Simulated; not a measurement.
# DyAu2, a composed functional: a self-consistent calculation at fixed positions

Program: an electronic-structure code (development build), plane waves with its own PAW datasets. The cell is a known structure type with other elements put in, at an estimated volume. It was generated, and needn't be a real material.

## Input

Lengths are in Å, energies in eV and positions fractional. Keys for the starting density, mixing and convergence are left out.

```yaml
crystal:
  lattice:
    - [2.22796, 3.858935, 0.0]
    - [-2.22796, 3.858935, 0.0]
    - [0.0, 0.0, 3.21359]
  atoms:
    - { symbol: Dy, position: [0.0, 0.0, 0.0] }
    - { symbol: Au, position: [0.3333, 0.3334, 0.5] }
    - { symbol: Au, position: [0.6666, 0.6667, 0.5] }
kpoints:
  mp_grid: { grid: [5, 5, 6], shift: [0.0, 0.0, 0.0] }
magnetization:
  spin_polarized: false
scf:
  occupations: { method: fermi_dirac }
  lower_state_search: "off"
hamiltonian:
  pseudopotentials: { kind: paw }
  xc:
    exchange: { pbe: { weight: 1.0, kappa: 0.819, mu: 0.2236 } }
    correlation: lda
basis:
  ecutwfc: 420
```

## Result

- Free energy: -37183.1479 eV per cell, -12394.3826 eV per atom (its zero depends on the PAW datasets)
- Energy extrapolated to zero smearing: -37182.8277 eV per cell
- Valence electrons: 58
- k-points at the start of the run: 36
- Spin: not polarised

Electrons near each atom are the smooth valence density's integral over a sphere (radii in Å: Dy 1.40, Au 1.40). The spheres may overlap, only waves up to 11 Å⁻¹ are summed, and the values aren't ionic charges.

| Atom | Electrons |
|---|---|
| Dy 1 | 18.12 |
| Au 2 | 18.24 |
| Au 3 | 18.24 |

Long-wave Fourier components of the smooth valence density, as the integral over the cell of the density times exp(-iG·r), in electrons:

| h k l | d, Å | Re | Im |
|---|---|---|---|
| 0 1 0 | 3.859 | 0.72 | 0.00 |
| 1 0 0 | 3.859 | 0.72 | 0.00 |
| 1 1 0 | 3.859 | 0.73 | 0.00 |
| 0 0 1 | 3.214 | -11.6 | 0.00 |
| 0 1 1 | 2.469 | 20.5 | 0.00 |
| 0 1 -1 | 2.469 | 20.5 | 0.00 |
| 1 0 1 | 2.469 | 20.5 | 0.00 |
| 1 0 -1 | 2.469 | 20.5 | 0.00 |
| 1 1 1 | 2.469 | 20.5 | 0.00 |
| 1 1 -1 | 2.469 | 20.5 | 0.00 |
| 1 -1 0 | 2.228 | 26.5 | 0.01 |
| 1 2 0 | 2.228 | 26.5 | -0.01 |
| 2 1 0 | 2.228 | 26.5 | 0.01 |
| 0 2 0 | 1.929 | 1.61 | 0.00 |

A later search on this cell and these settings reached a state 1.2 meV per atom lower, so the state above isn't the ground state. Spin polarisation was switched off, and a magnetic state may lie much lower.
